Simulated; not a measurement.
# Co2SnNb, PBEsol with spin-orbit coupling: a self-consistent calculation at fixed positions

Program: an electronic-structure code (development build), plane waves with its own PAW datasets. The cell is a known structure type with other elements put in, at an estimated volume. It was generated, and needn't be a real material.

## Input

Lengths are in Å, energies in eV and positions fractional. Keys for the starting density, mixing and convergence are left out.

```yaml
crystal:
  lattice:
    - [0.0, 3.073828, 3.073828]
    - [3.073828, 0.0, 3.073828]
    - [3.073828, 3.073828, 0.0]
  atoms:
    - { symbol: Co, position: [0.25, 0.25, 0.25] }
    - { symbol: Co, position: [0.75, 0.75, 0.75] }
    - { symbol: Sn, position: [0.0, 0.0, 0.0] }
    - { symbol: Nb, position: [0.5, 0.5, 0.5] }
kpoints:
  mp_grid: { grid: [5, 5, 5], shift: [0.0, 0.0, 0.0] }
magnetization:
  noncollinear: true
  spin_orbit: true
scf:
  occupations: { method: methfessel_paxton, width: 0.0208 }
hamiltonian:
  pseudopotentials: { kind: paw_fr }
  xc: pbesol
basis:
  ecutwfc: 420
```

## Result

- Free energy: -20635.2623 eV per cell, -5158.8156 eV per atom (its zero depends on the PAW datasets)
- Energy extrapolated to zero smearing: -20635.2623 eV per cell
- Valence electrons: 61
- k-points at the start of the run: 10
- Spin: spinor wavefunctions, with every site's spin moment under 0.01 μB

Electrons near each atom are the smooth valence density's integral over a sphere (radii in Å: Co 1.39, Sn 1.40, Nb 1.40). The spheres may overlap, only waves up to 11 Å⁻¹ are summed, and the values aren't ionic charges.

| Atom | Electrons |
|---|---|
| Co 1 | 16.86 |
| Co 2 | 16.86 |
| Sn 3 | 12.65 |
| Nb 4 | 11.45 |

Long-wave Fourier components of the smooth valence density, as its integral over the cell times exp(-iG·r), in electrons:

| h k l | d, Å | Re | Im |
|---|---|---|---|
| 0 0 1 | 3.549 | 1.32 | 0.00 |
| 0 1 0 | 3.549 | 1.32 | 0.00 |
| 1 0 0 | 3.549 | 1.32 | 0.00 |
| 1 1 1 | 3.549 | 1.32 | 0.00 |
| 0 1 1 | 3.074 | -10.4 | 0.00 |
| 1 0 1 | 3.074 | -10.4 | 0.00 |
| 1 1 0 | 3.074 | -10.4 | 0.00 |
| 0 1 -1 | 2.174 | 30.5 | 0.00 |
| 1 0 -1 | 2.174 | 30.5 | 0.00 |
| 1 1 2 | 2.174 | 30.5 | 0.00 |
| 1 -1 0 | 2.174 | 30.5 | 0.00 |
| 1 2 1 | 2.174 | 30.5 | 0.00 |
| 2 1 1 | 2.174 | 30.5 | 0.00 |
| 0 1 2 | 1.854 | 1.54 | 0.00 |

A later search on this cell and these settings reached a state 24 meV per atom lower, so the state above isn't the ground state.
